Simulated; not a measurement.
# Au2Cl6Cs2, r2SCAN: a self-consistent calculation at fixed positions

Program: an electronic-structure code (development build), plane waves with its own PAW datasets. The cell is a slab in vacuum. It was generated, and needn't be a real material.

## Input

Lengths are in Å, energies in eV and positions fractional. Keys for the starting density, mixing and convergence are left out.

```yaml
crystal:
  lattice:
    - [7.473586, 0.0, 0.0]
    - [-0.148354, 7.705749, 0.0]
    - [0.0, 0.0, 18.105414]
  atoms:
    - { symbol: Au, position: [0.091993, 0.122972, 0.063371] }
    - { symbol: Au, position: [0.610085, 0.621905, 0.069436] }
    - { symbol: Cl, position: [0.334598, 0.30352, 0.075246] }
    - { symbol: Cl, position: [0.339268, 0.870788, 0.065224] }
    - { symbol: Cl, position: [0.885482, 0.862, 0.072836] }
    - { symbol: Cl, position: [0.88546, 0.327903, 0.055892] }
    - { symbol: Cl, position: [0.095761, 0.056681, 0.247564] }
    - { symbol: Cl, position: [0.612032, 0.577373, 0.20721] }
    - { symbol: Cs, position: [0.090842, 0.586045, 0.224249] }
    - { symbol: Cs, position: [0.607419, 0.083355, 0.220886] }
kpoints:
  mp_grid: { grid: [3, 3, 1], shift: [0.0, 0.0, 0.0] }
magnetization:
  spin_polarized: false
scf:
  occupations: { method: methfessel_paxton, width: 0.0237 }
  lower_state_search: "off"
hamiltonian:
  pseudopotentials: { kind: paw }
  xc: r2scan
basis:
  ecutwfc: 500
```

## Result

- Free energy: -44209.1022 eV per cell, -4420.9102 eV per atom (its zero depends on the PAW datasets)
- Energy extrapolated to zero smearing: -44209.1022 eV per cell
- Valence electrons: 98
- k-points at the start of the run: 5
- Spin: not polarised

Electrons near each atom are the smooth valence density's integral over a sphere (radii in Å: Au 1.40, Cl 1.28, Cs 1.40). The spheres may overlap, only waves up to 11 Å⁻¹ are summed, and the values aren't ionic charges.

| Atom | Electrons |
|---|---|
| Au 1 | 17.79 |
| Au 2 | 17.51 |
| Cl 3 | 6.22 |
| Cl 4 | 6.10 |
| Cl 5 | 6.14 |
| Cl 6 | 6.25 |
| Cl 7 | 6.17 |
| Cl 8 | 6.16 |
| Cs 9 | 6.66 |
| Cs 10 | 6.66 |

Long-wave Fourier components of the smooth valence density, as the integral over the cell of the density times exp(-iG·r), in electrons:

| h k l | d, Å | Re | Im |
|---|---|---|---|
| 0 0 1 | 18.105 | 64.3 | -57.0 |
| 0 0 2 | 9.053 | 14.3 | -54.7 |
| 0 1 0 | 7.706 | 4.02 | -1.39 |
| 1 0 0 | 7.472 | 5.11 | 0.06 |
| 0 1 1 | 7.090 | 2.27 | -3.37 |
| 0 1 -1 | 7.090 | 1.41 | 0.40 |
| 1 0 1 | 6.907 | 3.18 | -1.67 |
| 1 0 -1 | 6.907 | 2.23 | 2.46 |
| 0 0 3 | 6.035 | 6.16 | -32.1 |
| 0 1 2 | 5.868 | 1.98 | -2.19 |
| 0 1 -2 | 5.868 | 0.54 | -3.02 |
| 1 0 2 | 5.763 | 3.73 | -0.34 |
| 1 0 -2 | 5.763 | 0.35 | -1.46 |
| 1 -1 0 | 5.417 | 31.2 | 1.65 |

This state isn't known to be the ground state.
